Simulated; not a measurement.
# F6CdNi, PBE +U: a self-consistent calculation at fixed positions

Program: an electronic-structure code (development build), plane waves with its own PAW datasets. The cell is a known structure type with other elements put in, then strained and with its atoms displaced. It was generated, and needn't be a real material.

## Input

Lengths are in Å, energies in eV and positions fractional. Keys for the starting density, mixing and convergence are left out.

```yaml
crystal:
  lattice:
    - [5.17913, -0.140635, -0.057872]
    - [-2.711359, 4.476604, 0.022068]
    - [0.029215, -2.944644, 4.547058]
  atoms:
    - { symbol: F, position: [0.469781, 0.308594, 0.293152], spin: 0.0 }
    - { symbol: F, position: [0.017243, 0.455979, 0.239903], spin: 0.0 }
    - { symbol: F, position: [0.811852, 0.823294, 0.246067], spin: 0.0 }
    - { symbol: F, position: [0.54618, 0.732576, 0.708849], spin: 0.0 }
    - { symbol: F, position: [0.001291, 0.581355, 0.744722], spin: 0.0 }
    - { symbol: F, position: [0.170465, 0.18194, 0.772344], spin: 0.0 }
    - { symbol: Cd, position: [0.552936, 0.017985, 0.506137], spin: 0.0 }
    - { symbol: Ni, position: [0.036218, 0.055336, 0.014114], spin: 2.0 }
kpoints:
  mp_grid: { grid: [5, 5, 4], shift: [0.0, 0.0, 0.5] }
magnetization:
  spin_polarized: true
scf:
  occupations: { method: methfessel_paxton, width: 0.0343 }
hamiltonian:
  pseudopotentials: { kind: paw }
  xc: pbe
  hubbard:
    projectors: all-electron-ortho-atomic
    sites: [{ species: Ni, l: d, u_eff: 3.9 }]
basis:
  ecutwfc: 420
```

## Result

- Free energy: -18937.1485 eV per cell, -2367.1436 eV per atom (its zero depends on the PAW datasets)
- Energy extrapolated to zero smearing: -18937.1486 eV per cell
- Valence electrons: 80
- k-points at the start of the run: 50
- Spin: collinear
- Total spin moment of the cell: about 0.0 μB

Electrons near each atom are the smooth valence density's integral over a sphere (radii in Å: F 0.96, Cd 1.40, Ni 1.38). The spheres may overlap, only waves up to 11 Å⁻¹ are summed, and the values aren't ionic charges. The spin moments are the program's own, from other spheres that don't overlap.

| Atom | Electrons | Spin moment, μB |
|---|---|---|
| F 1 | 6.53 | -0.32 |
| F 2 | 6.60 | -0.09 |
| F 3 | 6.61 | -0.10 |
| F 4 | 6.53 | -0.34 |
| F 5 | 6.60 | -0.13 |
| F 6 | 6.69 | -0.07 |
| Cd 7 | 18.44 | -0.01 |
| Ni 8 | 17.94 | 0.97 |

Eigenvalues of the Hubbard occupation matrices (spin up; spin down):

- Ni 8 3d: 0.62 0.95 1.00 1.00 1.00; 0.17 0.33 1.00 1.00 1.00

Long-wave Fourier components of the smooth valence density, as its integral over the cell times exp(-iG·r), in electrons:

| h k l | d, Å | Re | Im |
|---|---|---|---|
| 0 0 1 | 4.542 | -3.04 | -0.77 |
| 1 -1 0 | 4.357 | 6.31 | 6.02 |
| 0 1 -1 | 4.193 | 4.70 | -5.35 |
| 1 0 0 | 4.124 | 5.49 | 1.95 |
| 1 -1 1 | 3.764 | 23.5 | -3.73 |
| 1 0 -1 | 3.706 | 24.9 | -7.87 |
| 0 1 0 | 3.690 | 19.8 | -5.00 |
| 1 -1 -1 | 2.755 | 28.8 | 1.09 |
| 0 1 -2 | 2.699 | 25.5 | -4.86 |
| 1 0 1 | 2.656 | 32.7 | -8.41 |
| 1 -2 1 | 2.614 | 12.0 | 1.81 |
| 2 -1 0 | 2.586 | 11.6 | -7.32 |
| 1 1 -1 | 2.494 | 7.46 | -10.2 |
| 1 0 -2 | 2.333 | -6.79 | 2.48 |

This state isn't known to be the ground state.
